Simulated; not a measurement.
# Br, r2SCANh: a self-consistent calculation at fixed positions

Program: an electronic-structure code (development build), plane waves with its own PAW datasets. The system is an isolated atom, molecule or cluster in a periodic box.

## Input

Lengths are in Å, energies in eV and positions fractional. Keys for the starting density, mixing and convergence are left out.

```yaml
crystal:
  lattice:
    - [7.792983, 0.0, 0.0]
    - [0.0, 7.792983, 0.0]
    - [0.0, 0.0, 7.792983]
  atoms:
    - { symbol: Br, position: [0.5, 0.5, 0.5], spin: 1.0 }
kpoints:
  mp_grid: { grid: [1, 1, 1], shift: [0, 0, 0] }
magnetization:
  spin_polarized: true
scf:
  occupations: { method: gaussian, width: 0.0535 }
hamiltonian:
  pseudopotentials: { kind: paw }
  xc: r2scanh
basis:
  ecutwfc: 500
```

## Result

- Free energy: -2791.3431 eV per cell, -2791.3431 eV per atom (its zero depends on the PAW datasets)
- Energy extrapolated to zero smearing: -2791.3431 eV per cell
- Valence electrons: 7
- k-points at the start of the run: 1
- Spin: collinear
- Total spin moment of the cell: about 1.0 μB

Electrons near each atom are the smooth valence density's integral over a sphere (radii in Å: Br 1.40). The spheres may overlap, only waves up to 11 Å⁻¹ are summed, and the values aren't ionic charges. The spin moments are the program's own, from other spheres that don't overlap.

| Atom | Electrons | Spin moment, μB |
|---|---|---|
| Br 1 | 5.73 | 1.00 |

Long-wave Fourier components of the smooth valence density, as its integral over the cell times exp(-iG·r), in electrons:

| h k l | d, Å | Re | Im |
|---|---|---|---|
| 0 0 1 | 7.793 | -6.09 | 0.00 |
| 0 1 0 | 7.793 | -6.10 | 0.00 |
| 1 0 0 | 7.793 | -6.09 | 0.00 |
| 0 1 1 | 5.511 | 5.22 | 0.00 |
| 0 1 -1 | 5.511 | 5.41 | 0.00 |
| 1 0 1 | 5.511 | 5.38 | 0.00 |
| 1 0 -1 | 5.511 | 5.22 | 0.00 |
| 1 1 0 | 5.511 | 5.22 | 0.00 |
| 1 -1 0 | 5.511 | 5.41 | 0.00 |
| 1 1 1 | 4.499 | -4.54 | 0.00 |
| 1 1 -1 | 4.499 | -4.56 | 0.00 |
| 1 -1 1 | 4.499 | -4.87 | 0.00 |
| 1 -1 -1 | 4.499 | -4.56 | 0.00 |
| 0 0 2 | 3.897 | 4.03 | 0.00 |

This state isn't known to be the ground state.
